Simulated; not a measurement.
# RuN, a composed functional: a self-consistent calculation at fixed positions

Program: an electronic-structure code (development build), plane waves with its own PAW datasets. The cell is a known structure type with other elements put in, at an estimated volume. It was generated, and needn't be a real material.

## Input

Lengths are in Å, energies in eV and positions fractional. Keys for the starting density, mixing and convergence are left out.

```yaml
crystal:
  lattice:
    - [0.0, 2.34696544, 2.34696544]
    - [2.34696544, 0.0, 2.34696544]
    - [2.34696544, 2.34696544, 0.0]
  atoms:
    - { symbol: Ru, position: [0.0, 0.0, 0.0] }
    - { symbol: "N", position: [0.25, 0.25, 0.25] }
kpoints:
  mp_grid: { grid: [7, 7, 7], shift: [0.0, 0.0, 0.0] }
magnetization:
  spin_polarized: false
scf:
  occupations: { method: fermi_dirac }
  lower_state_search: "off"
hamiltonian:
  pseudopotentials: { kind: paw }
  xc: { exchange: b88, correlation: pbe }
basis:
  ecutwfc: 420
```

## Result

- Free energy: -6279.5005 eV per cell, -3139.7503 eV per atom (its zero depends on the PAW datasets)
- Energy extrapolated to zero smearing: -6279.4822 eV per cell
- Valence electrons: 21
- k-points at the start of the run: 20
- Spin: not polarised

Electrons near each atom are the smooth valence density's integral over a sphere (radii in Å: Ru 1.40, N 1.02). The spheres may overlap, only waves up to 11 Å⁻¹ are summed, and the values aren't ionic charges.

| Atom | Electrons |
|---|---|
| Ru 1 | 15.38 |
| N 2 | 4.92 |

Long-wave Fourier components of the smooth valence density, as its integral over the cell times exp(-iG·r), in electrons:

| h k l | d, Å | Re | Im |
|---|---|---|---|
| 0 0 1 | 2.710 | 8.68 | -3.07 |
| 0 1 0 | 2.710 | 8.68 | -3.07 |
| 1 0 0 | 2.710 | 8.68 | -3.07 |
| 1 1 1 | 2.710 | 8.68 | 3.07 |
| 0 1 1 | 2.347 | 4.82 | 0.00 |
| 1 0 1 | 2.347 | 4.82 | 0.00 |
| 1 1 0 | 2.347 | 4.82 | 0.00 |
| 1 2 1 | 1.660 | 5.36 | 0.00 |
| 2 1 1 | 1.660 | 5.36 | 0.00 |
| 0 1 -1 | 1.660 | 5.36 | 0.00 |
| 1 0 -1 | 1.660 | 5.36 | 0.00 |
| 1 1 2 | 1.660 | 5.36 | 0.00 |
| 1 -1 0 | 1.660 | 5.36 | 0.00 |
| 0 1 2 | 1.415 | 2.64 | 0.80 |

This state isn't known to be the ground state.
